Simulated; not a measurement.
# OsGa2S4, r2SCAN with spin-orbit coupling: a self-consistent calculation at fixed positions

Program: an electronic-structure code (development build), plane waves with its own PAW datasets. The cell is a known structure type with other elements put in, at an estimated volume. It was generated, and needn't be a real material.

## Input

Lengths are in Å, energies in eV and positions fractional. Keys for the starting density, mixing and convergence are left out.

```yaml
crystal:
  lattice:
    - [0.0, 5.38602, 0.0]
    - [5.38602, 0.0, 0.0]
    - [2.69301, 2.69301, -5.00386]
  atoms:
    - { symbol: Os, position: [0.0, 0.0, 0.0], spin: 2, spin_axis: [0.42825, 0.42825, -0.79574] }
    - { symbol: Ga, position: [0.5, 0.5, 0.0] }
    - { symbol: Ga, position: [0.75, 0.25, 0.5] }
    - { symbol: S, position: [0.4049, 0.4092, 0.7252] }
    - { symbol: S, position: [0.5908, 0.1301, 0.2748] }
    - { symbol: S, position: [0.8699, 0.8656, 0.7252] }
    - { symbol: S, position: [0.1344, 0.5951, 0.2748] }
kpoints:
  mp_grid: { grid: [4, 4, 4], shift: [0.0, 0.0, 0.5] }
magnetization:
  noncollinear: true
  spin_orbit: true
scf:
  occupations: { method: fermi_dirac }
hamiltonian:
  pseudopotentials: { kind: paw_fr }
  xc: r2scan
total_charge: -1
basis:
  ecutwfc: 500
```

## Result

- Free energy: -22563.6651 eV per cell, -3223.3807 eV per atom (its zero depends on the PAW datasets)
- Energy extrapolated to zero smearing: -22563.6581 eV per cell
- Valence electrons: 67
- k-points at the start of the run: 64
- Spin: spinor wavefunctions
- Total spin moment of the cell: about (1.2, 1.2, -2.3) μB

Electrons near each atom are the smooth valence density's integral over a sphere (radii in Å: Os 1.40, Ga 1.40, S 1.32). The spheres may overlap, only waves up to 11 Å⁻¹ are summed, and the values aren't ionic charges. The spin moments are the program's own, under a smooth weight round each atom that overlaps its neighbours', so an atom can show some of a neighbour's spin and they needn't add up to the total.

| Atom | Electrons | Spin moment (x, y, z), μB |
|---|---|---|
| Os 1 | 14.72 | 0.66, 0.66, -1.23 |
| Ga 2 | 12.64 | 0.02, 0.02, -0.03 |
| Ga 3 | 12.62 | 0.01, 0.01, -0.03 |
| S 4 | 5.56 | 0.04, 0.04, -0.07 |
| S 5 | 5.56 | 0.04, 0.04, -0.08 |
| S 6 | 5.56 | 0.04, 0.04, -0.08 |
| S 7 | 5.56 | 0.04, 0.04, -0.07 |

Long-wave Fourier components of the smooth valence density, as its integral over the cell times exp(-iG·r), in electrons:

| h k l | d, Å | Re | Im |
|---|---|---|---|
| 0 0 1 | 5.004 | 10.0 | 0.00 |
| 0 1 0 | 4.743 | 0.32 | -10.7 |
| 0 1 1 | 4.743 | 0.32 | 10.7 |
| 1 0 0 | 4.743 | 0.32 | 10.7 |
| 1 0 1 | 4.743 | 0.32 | -10.7 |
| 1 1 1 | 3.808 | 11.3 | 0.00 |
| 1 -1 0 | 3.808 | 11.3 | 0.00 |
| 1 1 0 | 3.031 | 27.4 | 10.5 |
| 1 1 2 | 3.031 | 27.4 | -10.5 |
| 1 -1 1 | 3.031 | 27.4 | 10.5 |
| 1 -1 -1 | 3.031 | 27.4 | -10.5 |
| 0 1 2 | 2.836 | 0.86 | -8.70 |
| 0 1 -1 | 2.836 | 0.86 | 8.70 |
| 1 0 2 | 2.836 | 0.86 | 8.70 |

This state isn't known to be the ground state.
